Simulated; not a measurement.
# K2S2Rb2, r2SCAN: a self-consistent calculation at fixed positions

Program: an electronic-structure code (development build), plane waves with its own PAW datasets. The cell is a known structure type with other elements put in, at an estimated volume, with no exact symmetry. It was generated, and needn't be a real material.

## Input

Lengths are in Å, energies in eV and positions fractional. Keys for the starting density, mixing and convergence are left out.

```yaml
crystal:
  lattice:
    - [4.7159192, 0.01122626, -0.00184879]
    - [0.01122626, 4.79914425, -0.00159852]
    - [-0.00303185, -0.00262233, 8.01937465]
  atoms:
    - { symbol: K, position: [0.958615, 0.024516, 0.001122] }
    - { symbol: K, position: [0.52268, 0.538789, 0.038799] }
    - { symbol: S, position: [0.00088, 0.443726, 0.195313] }
    - { symbol: S, position: [0.556878, 0.949931, 0.826718] }
    - { symbol: Rb, position: [0.987201, 0.588339, 0.663931] }
    - { symbol: Rb, position: [0.542835, 0.044632, 0.352007] }
kpoints:
  mp_grid: { grid: [4, 4, 3], shift: [0.0, 0.0, 0.5] }
magnetization:
  spin_polarized: false
scf:
  occupations: { method: fermi_dirac }
  lower_state_search: "off"
hamiltonian:
  pseudopotentials: { kind: paw }
  xc: r2scan
basis:
  ecutwfc: 500
```

## Result

- Free energy: -11456.8493 eV per cell, -1909.4749 eV per atom (its zero depends on the PAW datasets)
- Energy extrapolated to zero smearing: -11456.8493 eV per cell
- Valence electrons: 48
- k-points at the start of the run: 26
- Spin: not polarised

Electrons near each atom are the smooth valence density's integral over a sphere (radii in Å: K 1.40, S 1.32, Rb 1.40). The spheres may overlap, only waves up to 11 Å⁻¹ are summed, and the values aren't ionic charges.

| Atom | Electrons |
|---|---|
| K 1 | 8.17 |
| K 2 | 8.08 |
| S 3 | 5.43 |
| S 4 | 5.45 |
| Rb 5 | 7.48 |
| Rb 6 | 7.47 |

Long-wave Fourier components of the smooth valence density, as the integral over the cell of the density times exp(-iG·r), in electrons:

| h k l | d, Å | Re | Im |
|---|---|---|---|
| 0 0 1 | 8.019 | 11.8 | -1.87 |
| 0 1 0 | 4.799 | 0.88 | 2.02 |
| 1 0 0 | 4.716 | 0.36 | 6.45 |
| 0 1 -1 | 4.119 | 6.08 | -0.19 |
| 0 1 1 | 4.117 | -5.96 | 0.24 |
| 1 0 -1 | 4.066 | 0.25 | -1.19 |
| 1 0 1 | 4.064 | -0.29 | 5.22 |
| 0 0 2 | 4.010 | 1.94 | -1.84 |
| 1 1 0 | 3.372 | -4.01 | 2.18 |
| 1 -1 0 | 3.356 | -3.59 | 3.09 |
| 1 1 -1 | 3.109 | 13.4 | -2.47 |
| 1 1 1 | 3.107 | 10.5 | -5.58 |
| 1 -1 -1 | 3.096 | 10.7 | 5.38 |
| 1 -1 1 | 3.096 | 14.0 | 4.80 |

This state isn't known to be the ground state.
